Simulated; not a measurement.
# Te4Ti5, RPBE: a self-consistent calculation at fixed positions

Program: an electronic-structure code (development build), plane waves with its own PAW datasets. The cell is a known structure type with other elements put in, at an estimated volume. It was generated, and needn't be a real material.

## Input

Lengths are in Å, energies in eV and positions fractional. Keys for the starting density, mixing and convergence are left out.

```yaml
crystal:
  lattice:
    - [0.0, 0.0, 3.77904375]
    - [5.2945961, -5.2945961, 1.88952188]
    - [5.2945961, 5.2945961, -1.88952188]
  atoms:
    - { symbol: Te, position: [0.28206, 0.76926, 0.33338] }
    - { symbol: Te, position: [0.05132, 0.66662, 0.76926] }
    - { symbol: Te, position: [0.71794, 0.23074, 0.66662] }
    - { symbol: Te, position: [0.94868, 0.33338, 0.23074] }
    - { symbol: Ti, position: [0.0, 0.0, 0.0] }
    - { symbol: Ti, position: [0.36773, 0.94112, 0.67658] }
    - { symbol: Ti, position: [0.30885, 0.32342, 0.94112] }
    - { symbol: Ti, position: [0.63227, 0.05888, 0.32342] }
    - { symbol: Ti, position: [0.69115, 0.67658, 0.05888] }
kpoints:
  mp_grid: { grid: [5, 3, 3], shift: [0.0, 0.5, 0.5] }
magnetization:
  spin_polarized: false
scf:
  occupations: { method: fermi_dirac }
  lower_state_search: "off"
hamiltonian:
  pseudopotentials: { kind: paw }
  xc: rpbe
basis:
  ecutwfc: 420
```

## Result

- Free energy: -40481.2057 eV per cell, -4497.9117 eV per atom (its zero depends on the PAW datasets)
- Energy extrapolated to zero smearing: -40481.0642 eV per cell
- Valence electrons: 124
- k-points at the start of the run: 23
- Spin: not polarised

Electrons near each atom are the smooth valence density's integral over a sphere (radii in Å: Te 1.40, Ti 1.40). The spheres may overlap, only waves up to 11 Å⁻¹ are summed, and the values aren't ionic charges.

| Atom | Electrons |
|---|---|
| Te 1 | 14.20 |
| Te 2 | 14.20 |
| Te 3 | 14.20 |
| Te 4 | 14.20 |
| Ti 5 | 10.68 |
| Ti 6 | 10.72 |
| Ti 7 | 10.72 |
| Ti 8 | 10.72 |
| Ti 9 | 10.72 |

Long-wave Fourier components of the smooth valence density, as its integral over the cell times exp(-iG·r), in electrons:

| h k l | d, Å | Re | Im |
|---|---|---|---|
| 0 0 1 | 7.488 | 10.6 | 0.00 |
| 0 1 0 | 7.488 | 10.6 | 0.00 |
| 0 1 1 | 5.295 | -9.66 | 0.00 |
| 0 1 -1 | 5.295 | -9.66 | 0.00 |
| 0 0 2 | 3.744 | -21.7 | 0.00 |
| 0 2 0 | 3.744 | -21.7 | 0.00 |
| 1 1 0 | 3.559 | 7.13 | 0.00 |
| 1 0 0 | 3.559 | 7.13 | 0.00 |
| 1 0 -1 | 3.559 | 7.13 | 0.00 |
| 1 1 -1 | 3.559 | 7.13 | 0.00 |
| 0 2 1 | 3.349 | 10.5 | 0.00 |
| 0 2 -1 | 3.349 | -5.28 | 0.00 |
| 0 1 2 | 3.349 | -5.28 | 0.00 |
| 0 1 -2 | 3.349 | 10.5 | 0.00 |

This state isn't known to be the ground state.
